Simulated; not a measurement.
# Yb2Ce2S6, PBE: a self-consistent calculation at fixed positions

Program: an electronic-structure code (development build), plane waves with its own PAW datasets. The cell is a known structure type with other elements put in, at an estimated volume. It was generated, and needn't be a real material.

## Input

Lengths are in Å, energies in eV and positions fractional. Keys for the starting density, mixing and convergence are left out.

```yaml
crystal:
  lattice:
    - [3.847138, 0.0, 0.0]
    - [1.923569, -6.246317, 0.0]
    - [0.0, 0.0, -9.451947]
  atoms:
    - { symbol: Yb, position: [0.0, 0.0, 0.0] }
    - { symbol: Yb, position: [0.0, 0.0, 0.5] }
    - { symbol: Ce, position: [0.74821, 0.50358, 0.75] }
    - { symbol: Ce, position: [0.25179, 0.49642, 0.25] }
    - { symbol: S, position: [0.08601, 0.82798, 0.75] }
    - { symbol: S, position: [0.91399, 0.17202, 0.25] }
    - { symbol: S, position: [0.35619, 0.28762, 0.93755] }
    - { symbol: S, position: [0.64381, 0.71238, 0.43755] }
    - { symbol: S, position: [0.64381, 0.71238, 0.06245] }
    - { symbol: S, position: [0.35619, 0.28762, 0.56245] }
kpoints:
  mp_grid: { grid: [5, 3, 2], shift: [0.0, 0.5, 0.5] }
magnetization:
  spin_polarized: false
scf:
  occupations: { method: fermi_dirac, width: 0.013 }
  lower_state_search: "off"
hamiltonian:
  pseudopotentials: { kind: paw }
  xc: pbe
basis:
  ecutwfc: 420
```

## Result

- Free energy: -46172.7881 eV per cell, -4617.2788 eV per atom (its zero depends on the PAW datasets)
- Energy extrapolated to zero smearing: -46172.7878 eV per cell
- Valence electrons: 108
- k-points at the start of the run: 8
- Spin: not polarised

Electrons near each atom are the smooth valence density's integral over a sphere (radii in Å: Yb 1.40, Ce 1.40, S 1.32). The spheres may overlap, only waves up to 11 Å⁻¹ are summed, and the values aren't ionic charges.

| Atom | Electrons |
|---|---|
| Yb 1 | 22.16 |
| Yb 2 | 22.16 |
| Ce 3 | 9.23 |
| Ce 4 | 9.23 |
| S 5 | 5.46 |
| S 6 | 5.46 |
| S 7 | 5.37 |
| S 8 | 5.37 |
| S 9 | 5.37 |
| S 10 | 5.37 |

Long-wave Fourier components of the smooth valence density, as its integral over the cell times exp(-iG·r), in electrons:

| h k l | d, Å | Re | Im |
|---|---|---|---|
| 0 1 0 | 6.246 | 24.6 | 0.00 |
| 0 1 1 | 5.211 | -1.71 | 0.00 |
| 0 1 -1 | 5.211 | 1.71 | 0.00 |
| 0 0 2 | 4.726 | 28.2 | 0.00 |
| 0 1 2 | 3.769 | 43.4 | 0.00 |
| 0 1 -2 | 3.769 | 43.4 | 0.00 |
| 1 0 0 | 3.677 | 33.5 | 0.00 |
| 1 1 0 | 3.677 | 33.5 | 0.00 |
| 1 0 1 | 3.427 | -3.67 | 0.00 |
| 1 0 -1 | 3.427 | 3.67 | 0.00 |
| 1 1 1 | 3.427 | 3.67 | 0.00 |
| 1 1 -1 | 3.427 | -3.67 | 0.00 |
| 0 2 0 | 3.123 | 29.9 | 0.00 |
| 0 2 1 | 2.966 | -5.75 | 0.00 |

This state isn't known to be the ground state.
